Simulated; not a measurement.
# Na2As4Ga2K4, PBE: a self-consistent calculation at fixed positions

Program: an electronic-structure code (development build), plane waves with its own PAW datasets. The cell is a known structure type with other elements put in, then strained and with its atoms displaced. It was generated, and needn't be a real material.

## Input

Lengths are in Å, energies in eV and positions fractional. Keys for the starting density, mixing and convergence are left out.

```yaml
crystal:
  lattice:
    - [0.025753, -0.04296, 6.861752]
    - [6.783957, 0.017671, 0.025708]
    - [3.399052, 7.761655, -3.466436]
  atoms:
    - { symbol: Na, position: [0.246131, 0.002393, 0.998067] }
    - { symbol: Na, position: [0.743058, 0.987846, 0.990614] }
    - { symbol: As, position: [0.591281, 0.606631, 0.19454] }
    - { symbol: As, position: [0.403221, 0.383755, 0.797092] }
    - { symbol: As, position: [0.896955, 0.823461, 0.787276] }
    - { symbol: As, position: [0.094165, 0.179917, 0.203612] }
    - { symbol: Ga, position: [0.738392, 0.524831, 0.005939] }
    - { symbol: Ga, position: [0.263005, 0.494293, 0.012611] }
    - { symbol: K, position: [0.805645, 0.432446, 0.637025] }
    - { symbol: K, position: [0.182249, 0.592284, 0.354177] }
    - { symbol: K, position: [0.681738, 0.067843, 0.354653] }
    - { symbol: K, position: [0.295182, 0.946361, 0.638844] }
kpoints:
  mp_grid: { grid: [3, 3, 3], shift: [0.0, 0.5, 0.0] }
magnetization:
  spin_polarized: false
scf:
  occupations: { method: fermi_dirac }
  lower_state_search: "off"
hamiltonian:
  pseudopotentials: { kind: paw }
  xc: pbe
basis:
  ecutwfc: 420
```

## Result

- Free energy: -36119.9103 eV per cell, -3009.9925 eV per atom (its zero depends on the PAW datasets)
- Energy extrapolated to zero smearing: -36119.9061 eV per cell
- Valence electrons: 140
- k-points at the start of the run: 14
- Spin: not polarised

Electrons near each atom are the smooth valence density's integral over a sphere (radii in Å: Na 1.40, As 1.40, Ga 1.40, K 1.40). The spheres may overlap, only waves up to 11 Å⁻¹ are summed, and the values aren't ionic charges.

| Atom | Electrons |
|---|---|
| Na 1 | 8.30 |
| Na 2 | 8.33 |
| As 3 | 14.06 |
| As 4 | 13.90 |
| As 5 | 13.90 |
| As 6 | 13.89 |
| Ga 7 | 11.76 |
| Ga 8 | 11.75 |
| K 9 | 7.84 |
| K 10 | 7.84 |
| K 11 | 7.84 |
| K 12 | 7.84 |

Long-wave Fourier components of the smooth valence density, as its integral over the cell times exp(-iG·r), in electrons:

| h k l | d, Å | Re | Im |
|---|---|---|---|
| 0 0 1 | 7.731 | 37.3 | -0.77 |
| 1 0 -1 | 6.301 | -2.03 | -0.19 |
| 1 0 0 | 6.242 | -1.94 | 0.03 |
| 0 1 1 | 6.224 | -16.8 | 3.59 |
| 0 1 0 | 6.200 | -15.1 | 1.47 |
| 1 1 0 | 4.842 | 3.40 | 0.18 |
| 1 -1 -1 | 4.806 | 1.54 | -0.13 |
| 1 0 -2 | 4.146 | -2.12 | 0.50 |
| 0 1 2 | 4.114 | -3.04 | 6.32 |
| 1 1 -1 | 4.113 | 24.1 | 0.90 |
| 1 -1 -2 | 4.104 | -20.2 | 3.59 |
| 1 0 1 | 4.096 | -4.66 | 0.25 |
| 1 1 1 | 4.094 | -26.4 | -2.29 |
| 0 1 -1 | 4.093 | -3.89 | -1.02 |

This state isn't known to be the ground state.
